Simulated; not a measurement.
# PtCoF6, r2SCAN: a self-consistent calculation at fixed positions

Program: an electronic-structure code (development build), plane waves with its own PAW datasets. The cell is strained, with displaced atoms. It was generated, and needn't be a real material.

## Input

Lengths are in Å, energies in eV and positions fractional. Keys for the starting density, mixing and convergence are left out.

```yaml
crystal:
  lattice:
    - [5.037283, 0.065479, 0.045794]
    - [-2.461935, 4.322349, -0.078644]
    - [0.004357, -2.962653, 4.749982]
  atoms:
    - { symbol: Pt, position: [0.033811, 0.009736, 0.009522] }
    - { symbol: Co, position: [0.496194, 0.007798, 0.524811] }
    - { symbol: F, position: [0.257926, 0.909037, 0.764599] }
    - { symbol: F, position: [0.880198, 0.109875, 0.749876] }
    - { symbol: F, position: [0.614506, 0.507511, 0.761881] }
    - { symbol: F, position: [0.765669, 0.114503, 0.282615] }
    - { symbol: F, position: [0.112865, 0.887349, 0.238083] }
    - { symbol: F, position: [0.361435, 0.470838, 0.223536] }
kpoints:
  mp_grid: { grid: [4, 5, 4], shift: [0.0, 0.5, 0.5] }
magnetization:
  spin_polarized: false
scf:
  occupations: { method: gaussian, width: 0.2729 }
  lower_state_search: "off"
hamiltonian:
  pseudopotentials: { kind: paw }
  xc: r2scan
basis:
  ecutwfc: 500
```

## Result

- Free energy: -22520.7461 eV per cell, -2815.0933 eV per atom (its zero depends on the PAW datasets)
- Energy extrapolated to zero smearing: -22520.6593 eV per cell
- Valence electrons: 77
- k-points at the start of the run: 40
- Spin: not polarised

Electrons near each atom are the smooth valence density's integral over a sphere (radii in Å: Pt 1.40, Co 1.39, F 0.96). The spheres may overlap, only waves up to 11 Å⁻¹ are summed, and the values aren't ionic charges.

| Atom | Electrons |
|---|---|
| Pt 1 | 18.10 |
| Co 2 | 16.65 |
| F 3 | 6.86 |
| F 4 | 6.73 |
| F 5 | 6.71 |
| F 6 | 6.71 |
| F 7 | 6.85 |
| F 8 | 6.85 |

Long-wave Fourier components of the smooth valence density, as the integral over the cell of the density times exp(-iG·r), in electrons:

| h k l | d, Å | Re | Im |
|---|---|---|---|
| 0 0 1 | 4.711 | 0.93 | 1.63 |
| 1 0 0 | 4.213 | -0.20 | -3.49 |
| 0 1 -1 | 4.191 | -1.54 | -0.73 |
| 1 -1 0 | 4.090 | 3.13 | -2.83 |
| 1 0 -1 | 3.736 | 29.4 | -0.28 |
| 1 -1 1 | 3.727 | 32.3 | -5.30 |
| 0 1 0 | 3.664 | 32.4 | -2.89 |
| 0 1 -2 | 2.779 | 14.5 | 2.03 |
| 1 0 1 | 2.762 | 16.5 | -7.91 |
| 1 -1 -1 | 2.695 | 17.8 | 0.58 |
| 1 1 -1 | 2.543 | 5.78 | -1.13 |
| 2 -1 0 | 2.518 | 5.11 | -1.70 |
| 1 -2 1 | 2.486 | 8.76 | -2.20 |
| 1 -1 2 | 2.395 | -5.83 | -1.73 |

This state isn't known to be the ground state. Spin polarisation was switched off, and a magnetic state may lie much lower.
